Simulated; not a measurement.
# K4Ag2P2, revPBE0: a self-consistent calculation at fixed positions

Program: an electronic-structure code (development build), plane waves with its own PAW datasets. The cell is a known structure type with other elements put in, at an estimated volume. It was generated, and needn't be a real material.

## Input

Lengths are in Å, energies in eV and positions fractional. Keys for the starting density, mixing and convergence are left out.

```yaml
crystal:
  lattice:
    - [5.037412, 3.981667, 0.0]
    - [5.037412, -3.981667, 0.0]
    - [0.0, 0.0, -6.052938]
  atoms:
    - { symbol: K, position: [0.6873, 0.9699, 0.753] }
    - { symbol: K, position: [0.3127, 0.0301, 0.253] }
    - { symbol: K, position: [0.9699, 0.6873, 0.247] }
    - { symbol: K, position: [0.0301, 0.3127, 0.747] }
    - { symbol: Ag, position: [0.4982, 0.4982, 0.0] }
    - { symbol: Ag, position: [0.5018, 0.5018, 0.5] }
    - { symbol: P, position: [0.2419, 0.7581, 0.75] }
    - { symbol: P, position: [0.7581, 0.2419, 0.25] }
kpoints:
  mp_grid: { grid: [2, 2, 2], shift: [0, 0, 0] }
magnetization:
  spin_polarized: false
scf:
  occupations: { method: gaussian, width: 0.0804 }
hamiltonian:
  pseudopotentials: { kind: paw }
  xc: revpbe0
basis:
  ecutwfc: 420
```

## Result

The hybrid ran on the mesh above. Its free energy and density were then corrected to a 3×3×3 mesh, by adding the change that a revPBE run showed between the two meshes.

- Free energy: -22878.8083 eV per cell, -2859.8510 eV per atom (its zero depends on the PAW datasets)
- Valence electrons: 84
- k-points at the start of the run: 6
- Spin: not polarised

Electrons near each atom are the smooth valence density's integral over a sphere (radii in Å: K 1.40, Ag 1.40, P 1.39). The spheres may overlap, only waves up to 11 Å⁻¹ are summed, and the values aren't ionic charges.

| Atom | Electrons |
|---|---|
| K 1 | 7.83 |
| K 2 | 7.83 |
| K 3 | 7.83 |
| K 4 | 7.83 |
| Ag 5 | 18.07 |
| Ag 6 | 18.07 |
| P 7 | 4.35 |
| P 8 | 4.35 |

Long-wave Fourier components of the smooth valence density, as the integral over the cell of the density times exp(-iG·r), in electrons:

| h k l | d, Å | Re | Im |
|---|---|---|---|
| 0 1 0 | 6.247 | -24.9 | 0.00 |
| 1 0 0 | 6.247 | -24.9 | 0.00 |
| 1 1 0 | 5.037 | 24.8 | 0.00 |
| 0 1 1 | 4.347 | 2.92 | -0.08 |
| 0 1 -1 | 4.347 | -2.92 | -0.08 |
| 1 0 1 | 4.347 | -2.92 | -0.08 |
| 1 0 -1 | 4.347 | 2.92 | -0.08 |
| 1 -1 0 | 3.982 | 18.6 | 0.00 |
| 1 1 1 | 3.872 | 0.00 | 1.05 |
| 1 1 -1 | 3.872 | 0.00 | 1.05 |
| 1 -1 1 | 3.326 | -21.0 | 0.00 |
| 1 -1 -1 | 3.326 | 21.0 | 0.00 |
| 0 2 0 | 3.124 | 24.6 | 0.00 |
| 2 0 0 | 3.124 | 24.6 | 0.00 |

This state isn't known to be the ground state.
